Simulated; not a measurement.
# Pd4Bi8, PBEsol: a self-consistent calculation at fixed positions

Program: an electronic-structure code (development build), plane waves with its own PAW datasets. The cell is a known structure type with other elements put in, at an estimated volume. It was generated, and needn't be a real material.

## Input

Lengths are in Å, energies in eV and positions fractional. Keys for the starting density, mixing and convergence are left out.

```yaml
crystal:
  lattice:
    - [6.620471, 0.0, 0.0]
    - [0.0, 6.620471, 0.0]
    - [0.0, 0.0, 6.620471]
  atoms:
    - { symbol: Pd, position: [0.0, 0.0, 0.0] }
    - { symbol: Pd, position: [0.5, 0.0, 0.5] }
    - { symbol: Pd, position: [0.5, 0.5, 0.0] }
    - { symbol: Pd, position: [0.0, 0.5, 0.5] }
    - { symbol: Bi, position: [0.384, 0.384, 0.384] }
    - { symbol: Bi, position: [0.116, 0.616, 0.884] }
    - { symbol: Bi, position: [0.884, 0.116, 0.616] }
    - { symbol: Bi, position: [0.616, 0.884, 0.116] }
    - { symbol: Bi, position: [0.616, 0.616, 0.616] }
    - { symbol: Bi, position: [0.884, 0.384, 0.116] }
    - { symbol: Bi, position: [0.116, 0.884, 0.384] }
    - { symbol: Bi, position: [0.384, 0.116, 0.884] }
kpoints:
  mp_grid: { grid: [3, 3, 3], shift: [0.0, 0.0, 0.0] }
magnetization:
  spin_polarized: false
scf:
  occupations: { method: methfessel_paxton, width: 0.0347 }
  lower_state_search: "off"
hamiltonian:
  pseudopotentials: { kind: paw }
  xc: pbesol
basis:
  ecutwfc: 420
```

## Result

- Free energy: -125563.1108 eV per cell, -10463.5926 eV per atom (its zero depends on the PAW datasets)
- Energy extrapolated to zero smearing: -125563.1102 eV per cell
- Valence electrons: 192
- k-points at the start of the run: 4
- Spin: not polarised

Electrons near each atom are the smooth valence density's integral over a sphere (radii in Å: Pd 1.40, Bi 1.40). The spheres may overlap, only waves up to 11 Å⁻¹ are summed, and the values aren't ionic charges.

| Atom | Electrons |
|---|---|
| Pd 1 | 17.41 |
| Pd 2 | 17.41 |
| Pd 3 | 17.41 |
| Pd 4 | 17.41 |
| Bi 5 | 12.99 |
| Bi 6 | 12.99 |
| Bi 7 | 12.99 |
| Bi 8 | 12.99 |
| Bi 9 | 12.99 |
| Bi 10 | 12.99 |
| Bi 11 | 12.99 |
| Bi 12 | 12.99 |

Long-wave Fourier components of the smooth valence density, as the integral over the cell of the density times exp(-iG·r), in electrons:

| h k l | d, Å | Re | Im |
|---|---|---|---|
| 1 1 1 | 3.822 | 22.0 | 0.00 |
| 1 1 -1 | 3.822 | 22.0 | 0.00 |
| 1 -1 1 | 3.822 | 22.0 | 0.00 |
| 1 -1 -1 | 3.822 | 22.0 | 0.00 |
| 0 0 2 | 3.310 | 57.9 | 0.00 |
| 0 2 0 | 3.310 | 57.9 | 0.00 |
| 2 0 0 | 3.310 | 57.9 | 0.00 |
| 0 2 1 | 2.961 | 41.1 | 0.00 |
| 0 2 -1 | 2.961 | -41.1 | 0.00 |
| 1 0 2 | 2.961 | 41.1 | 0.00 |
| 1 0 -2 | 2.961 | -41.1 | 0.00 |
| 2 1 0 | 2.961 | 41.1 | 0.00 |
| 2 -1 0 | 2.961 | -41.1 | 0.00 |
| 1 1 2 | 2.703 | -27.5 | 0.00 |

This state isn't known to be the ground state.
